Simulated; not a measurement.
# Sn4Co, r2SCAN: a self-consistent calculation at fixed positions

Program: an electronic-structure code (development build), plane waves with its own PAW datasets. The cell is a known structure type with other elements put in, then strained and with its atoms displaced. It was generated, and needn't be a real material.

## Input

Lengths are in Å, energies in eV and positions fractional. Keys for the starting density, mixing and convergence are left out.

```yaml
crystal:
  lattice:
    - [3.79339, 4.141796, 0.01292]
    - [3.786198, -4.134947, -0.07498]
    - [0.027864, -0.037584, -3.490937]
  atoms:
    - { symbol: Sn, position: [0.180101, 0.78924, 0.501899] }
    - { symbol: Sn, position: [0.798059, 0.187334, 0.517969] }
    - { symbol: Co, position: [0.011565, 0.975132, 0.987038] }
    - { symbol: Sn, position: [0.267966, 0.317974, 0.996562] }
    - { symbol: Sn, position: [0.721318, 0.720016, 0.008126] }
kpoints:
  mp_grid: { grid: [3, 3, 5], shift: [0.5, 0.0, 0.5] }
magnetization:
  spin_polarized: false
scf:
  occupations: { method: fermi_dirac, width: 0.0159 }
  lower_state_search: "off"
hamiltonian:
  pseudopotentials: { kind: paw }
  xc: r2scan
basis:
  ecutwfc: 500
```

## Result

- Free energy: -29282.4502 eV per cell, -5856.4900 eV per atom (its zero depends on the PAW datasets)
- Energy extrapolated to zero smearing: -29282.4497 eV per cell
- Valence electrons: 73
- k-points at the start of the run: 23
- Spin: not polarised

Electrons near each atom are the smooth valence density's integral over a sphere (radii in Å: Sn 1.40, Co 1.39). The spheres may overlap, only waves up to 11 Å⁻¹ are summed, and the values aren't ionic charges.

| Atom | Electrons |
|---|---|
| Sn 1 | 12.50 |
| Sn 2 | 12.34 |
| Co 3 | 18.10 |
| Sn 4 | 12.27 |
| Sn 5 | 12.55 |

Long-wave Fourier components of the smooth valence density, as its integral over the cell times exp(-iG·r), in electrons:

| h k l | d, Å | Re | Im |
|---|---|---|---|
| 1 0 0 | 5.595 | 20.5 | -0.67 |
| 0 1 0 | 5.583 | 15.7 | 3.80 |
| 1 -1 0 | 4.138 | 18.3 | -0.17 |
| 1 1 0 | 3.789 | 16.0 | 5.42 |
| 0 0 1 | 3.490 | 13.7 | 1.99 |
| 0 1 1 | 2.995 | 3.81 | 3.62 |
| 1 0 -1 | 2.965 | 4.62 | -2.78 |
| 1 0 1 | 2.958 | 4.37 | 0.05 |
| 0 1 -1 | 2.925 | 1.58 | 0.76 |
| 2 0 0 | 2.797 | -13.6 | -4.31 |
| 0 2 0 | 2.792 | -12.5 | 4.95 |
| 1 -1 -1 | 2.696 | 37.7 | -0.58 |
| 1 -1 1 | 2.640 | 36.4 | -0.50 |
| 2 -1 0 | 2.594 | -0.94 | -4.21 |

This state isn't known to be the ground state.
